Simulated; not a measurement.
# Si2SmAg2, a composed functional: a self-consistent calculation at fixed positions

Program: an electronic-structure code (development build), plane waves with its own PAW datasets. The cell is strained, with displaced atoms. It was generated, and needn't be a real material.

## Input

Lengths are in Å, energies in eV and positions fractional. Keys for the starting density, mixing and convergence are left out.

```yaml
crystal:
  lattice:
    - [0.108943, 4.030299, -0.086736]
    - [4.12723, 0.108943, -0.017726]
    - [2.140812, 2.180824, -5.524452]
  atoms:
    - { symbol: Si, position: [0.354845, 0.397443, 0.259795] }
    - { symbol: Si, position: [0.610699, 0.608813, 0.747515] }
    - { symbol: Sm, position: [0.009833, 0.924976, 0.975438] }
    - { symbol: Ag, position: [0.728853, 0.242066, 0.512216] }
    - { symbol: Ag, position: [0.212799, 0.78252, 0.501818] }
kpoints:
  mp_grid: { grid: [5, 5, 4], shift: [0.0, 0.0, 0.0] }
magnetization:
  spin_polarized: false
scf:
  occupations: { method: fermi_dirac }
  lower_state_search: standard
hamiltonian:
  pseudopotentials: { kind: paw }
  xc: { exchange: r2scan, correlation: pbe }
basis:
  ecutwfc: 500
```

## Result

- Free energy: -24737.9417 eV per cell, -4947.5883 eV per atom (its zero depends on the PAW datasets)
- Energy extrapolated to zero smearing: -24737.8598 eV per cell
- Valence electrons: 62
- k-points at the start of the run: 51
- Spin: not polarised

Electrons near each atom are the smooth valence density's integral over a sphere (radii in Å: Si 1.40, Sm 1.40, Ag 1.40). The spheres may overlap, only waves up to 11 Å⁻¹ are summed, and the values aren't ionic charges.

| Atom | Electrons |
|---|---|
| Si 1 | 3.60 |
| Si 2 | 3.71 |
| Sm 3 | 13.73 |
| Ag 4 | 18.53 |
| Ag 5 | 18.54 |

Long-wave Fourier components of the smooth valence density, as the integral over the cell of the density times exp(-iG·r), in electrons:

| h k l | d, Å | Re | Im |
|---|---|---|---|
| 0 0 1 | 5.468 | -20.6 | 3.46 |
| 0 1 1 | 3.866 | 3.64 | 6.75 |
| 0 1 0 | 3.849 | 10.2 | 4.67 |
| 1 0 1 | 3.828 | 5.56 | 0.39 |
| 1 0 0 | 3.726 | 9.33 | -0.67 |
| 1 1 1 | 2.959 | -15.7 | 3.14 |
| 1 -1 0 | 2.806 | -14.2 | -9.95 |
| 1 0 2 | 2.759 | 11.7 | 2.27 |
| 0 1 2 | 2.740 | 8.37 | 5.23 |
| 0 0 2 | 2.734 | 29.1 | 0.42 |
| 0 1 -1 | 2.722 | 4.71 | 2.59 |
| 1 0 -1 | 2.647 | 7.98 | -1.59 |
| 1 1 2 | 2.642 | 28.2 | 5.37 |
| 1 1 0 | 2.565 | 28.8 | 5.22 |

This state isn't known to be the ground state. Spin polarisation was switched off, and a magnetic state may lie much lower.
